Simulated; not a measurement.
# Si8Hf8Pt8, RPBE: a self-consistent calculation at fixed positions

Program: an electronic-structure code (development build), plane waves with its own PAW datasets. The cell is strained, with displaced atoms. It was generated, and needn't be a real material.

## Input

Lengths are in Å, energies in eV and positions fractional. Keys for the starting density, mixing and convergence are left out.

```yaml
crystal:
  lattice:
    - [6.657514, 0.0005, 0.011443]
    - [0.000593, 7.89395, -0.010121]
    - [0.013115, -0.009783, 7.680711]
  atoms:
    - { symbol: Si, position: [0.75389, 0.122667, 0.6151] }
    - { symbol: Si, position: [0.758625, 0.628509, 0.622597] }
    - { symbol: Si, position: [0.737697, 0.386081, 0.118419] }
    - { symbol: Si, position: [0.747229, 0.872607, 0.120512] }
    - { symbol: Si, position: [0.254178, 0.131245, 0.880606] }
    - { symbol: Si, position: [0.25394, 0.623634, 0.878562] }
    - { symbol: Si, position: [0.239132, 0.379811, 0.385023] }
    - { symbol: Si, position: [0.244926, 0.876727, 0.386554] }
    - { symbol: Hf, position: [0.026777, 0.123145, 0.173047] }
    - { symbol: Hf, position: [0.027939, 0.626805, 0.185751] }
    - { symbol: Hf, position: [0.474984, 0.370046, 0.673677] }
    - { symbol: Hf, position: [0.477962, 0.869722, 0.675545] }
    - { symbol: Hf, position: [0.52451, 0.128736, 0.309085] }
    - { symbol: Hf, position: [0.522732, 0.623005, 0.322397] }
    - { symbol: Hf, position: [0.973559, 0.373372, 0.828163] }
    - { symbol: Hf, position: [0.979244, 0.875018, 0.827602] }
    - { symbol: Pt, position: [0.13808, 0.12755, 0.562366] }
    - { symbol: Pt, position: [0.140777, 0.61949, 0.554092] }
    - { symbol: Pt, position: [0.353166, 0.382951, 0.065703] }
    - { symbol: Pt, position: [0.353031, 0.882413, 0.063655] }
    - { symbol: Pt, position: [0.640435, 0.122583, 0.941408] }
    - { symbol: Pt, position: [0.648502, 0.623875, 0.942562] }
    - { symbol: Pt, position: [0.852, 0.377541, 0.436002] }
    - { symbol: Pt, position: [0.850292, 0.868769, 0.434152] }
kpoints:
  mp_grid: { grid: [3, 3, 3], shift: [0.0, 0.5, 0.0] }
magnetization:
  spin_polarized: false
scf:
  occupations: { method: fermi_dirac }
  lower_state_search: "off"
hamiltonian:
  pseudopotentials: { kind: paw }
  xc: rpbe
basis:
  ecutwfc: 420
```

## Result

- Free energy: -231300.9038 eV per cell, -9637.5377 eV per atom (its zero depends on the PAW datasets)
- Energy extrapolated to zero smearing: -231300.8345 eV per cell
- Valence electrons: 384
- k-points at the start of the run: 14
- Spin: not polarised

Electrons near each atom are the smooth valence density's integral over a sphere (radii in Å: Si 1.40, Hf 1.40, Pt 1.40). The spheres may overlap, only waves up to 11 Å⁻¹ are summed, and the values aren't ionic charges.

| Atom | Electrons |
|---|---|
| Si 1 | 3.71 |
| Si 2 | 3.78 |
| Si 3 | 3.83 |
| Si 4 | 3.81 |
| Si 5 | 3.78 |
| Si 6 | 3.71 |
| Si 7 | 3.87 |
| Si 8 | 3.75 |
| Hf 9 | 23.91 |
| Hf 10 | 23.96 |
| Hf 11 | 23.92 |
| Hf 12 | 23.93 |
| Hf 13 | 23.92 |
| Hf 14 | 23.95 |
| Hf 15 | 23.93 |
| Hf 16 | 23.92 |
| Pt 17 | 17.15 |
| Pt 18 | 17.21 |
| Pt 19 | 17.19 |
| Pt 20 | 17.15 |
| Pt 21 | 17.14 |
| Pt 22 | 17.19 |
| Pt 23 | 17.16 |
| Pt 24 | 17.18 |

Long-wave Fourier components of the smooth valence density, as the integral over the cell of the density times exp(-iG·r), in electrons:

| h k l | d, Å | Re | Im |
|---|---|---|---|
| 0 1 0 | 7.894 | -1.54 | 0.04 |
| 0 0 1 | 7.681 | 1.88 | -4.59 |
| 1 0 0 | 6.657 | 0.40 | -0.20 |
| 0 1 -1 | 5.512 | 3.18 | -3.15 |
| 0 1 1 | 5.498 | 5.00 | -0.76 |
| 1 1 0 | 5.090 | -0.66 | 0.73 |
| 1 -1 0 | 5.089 | 0.84 | -1.11 |
| 1 0 1 | 5.039 | 7.96 | 0.58 |
| 1 0 -1 | 5.022 | 9.40 | -1.02 |
| 1 -1 1 | 4.251 | -1.99 | -0.52 |
| 1 1 1 | 4.245 | 3.73 | -1.01 |
| 1 1 -1 | 4.241 | -2.44 | -0.60 |
| 1 -1 -1 | 4.234 | 1.54 | -2.12 |
| 0 2 0 | 3.947 | -0.17 | -0.17 |

This state isn't known to be the ground state.
